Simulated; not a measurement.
# Si8Ba4, a composed functional: a self-consistent calculation at fixed positions

Program: an electronic-structure code (development build), plane waves with its own PAW datasets. The cell is a known structure type with other elements put in, at an estimated volume. It was generated, and needn't be a real material.

## Input

Lengths are in Å, energies in eV and positions fractional. Keys for the starting density, mixing and convergence are left out.

```yaml
crystal:
  lattice:
    - [7.550339, 0.0, 0.0]
    - [0.0, 4.633365, 0.0]
    - [0.0, 0.0, 8.73536]
  atoms:
    - { symbol: Si, position: [0.043, 0.25, 0.174] }
    - { symbol: Si, position: [0.457, 0.75, 0.674] }
    - { symbol: Si, position: [0.543, 0.25, 0.326] }
    - { symbol: Si, position: [0.957, 0.75, 0.826] }
    - { symbol: Ba, position: [0.26029, 0.25, 0.88863] }
    - { symbol: Ba, position: [0.23971, 0.75, 0.38863] }
    - { symbol: Ba, position: [0.76029, 0.25, 0.61137] }
    - { symbol: Ba, position: [0.73971, 0.75, 0.11137] }
    - { symbol: Si, position: [0.646, 0.25, 0.9135] }
    - { symbol: Si, position: [0.854, 0.75, 0.4135] }
    - { symbol: Si, position: [0.146, 0.25, 0.5865] }
    - { symbol: Si, position: [0.354, 0.75, 0.0865] }
kpoints:
  mp_grid: { grid: [3, 4, 2], shift: [0.5, 0.0, 0.5] }
magnetization:
  spin_polarized: false
scf:
  occupations: { method: gaussian, width: 0.0114 }
  lower_state_search: "off"
hamiltonian:
  pseudopotentials: { kind: paw }
  xc: { exchange: r2scan, correlation: pbe }
basis:
  ecutwfc: 500
```

## Result

- Free energy: -28956.6235 eV per cell, -2413.0520 eV per atom (its zero depends on the PAW datasets)
- Energy extrapolated to zero smearing: -28956.6224 eV per cell
- Valence electrons: 72
- k-points at the start of the run: 6
- Spin: not polarised

Electrons near each atom are the smooth valence density's integral over a sphere (radii in Å: Si 1.40, Ba 1.40). The spheres may overlap, only waves up to 11 Å⁻¹ are summed, and the values aren't ionic charges.

| Atom | Electrons |
|---|---|
| Si 1 | 2.82 |
| Si 2 | 2.82 |
| Si 3 | 2.82 |
| Si 4 | 2.82 |
| Ba 5 | 7.58 |
| Ba 6 | 7.58 |
| Ba 7 | 7.58 |
| Ba 8 | 7.58 |
| Si 9 | 3.03 |
| Si 10 | 3.03 |
| Si 11 | 3.03 |
| Si 12 | 3.03 |

Long-wave Fourier components of the smooth valence density, as its integral over the cell times exp(-iG·r), in electrons:

| h k l | d, Å | Re | Im |
|---|---|---|---|
| 1 0 1 | 5.712 | -2.34 | 0.00 |
| 1 0 -1 | 5.712 | -2.34 | 0.00 |
| 0 0 2 | 4.368 | 2.95 | 0.00 |
| 0 1 1 | 4.093 | 11.0 | 0.00 |
| 0 1 -1 | 4.093 | -11.0 | 0.00 |
| 1 0 2 | 3.781 | 12.7 | 0.00 |
| 1 0 -2 | 3.781 | -12.7 | 0.00 |
| 2 0 0 | 3.775 | -15.2 | 0.00 |
| 1 1 1 | 3.598 | -10.3 | 0.00 |
| 1 1 -1 | 3.598 | -10.3 | 0.00 |
| 1 -1 1 | 3.598 | 10.3 | 0.00 |
| 1 -1 -1 | 3.598 | 10.3 | 0.00 |
| 2 0 1 | 3.465 | -1.11 | 0.00 |
| 2 0 -1 | 3.465 | 1.11 | 0.00 |

This state isn't known to be the ground state.
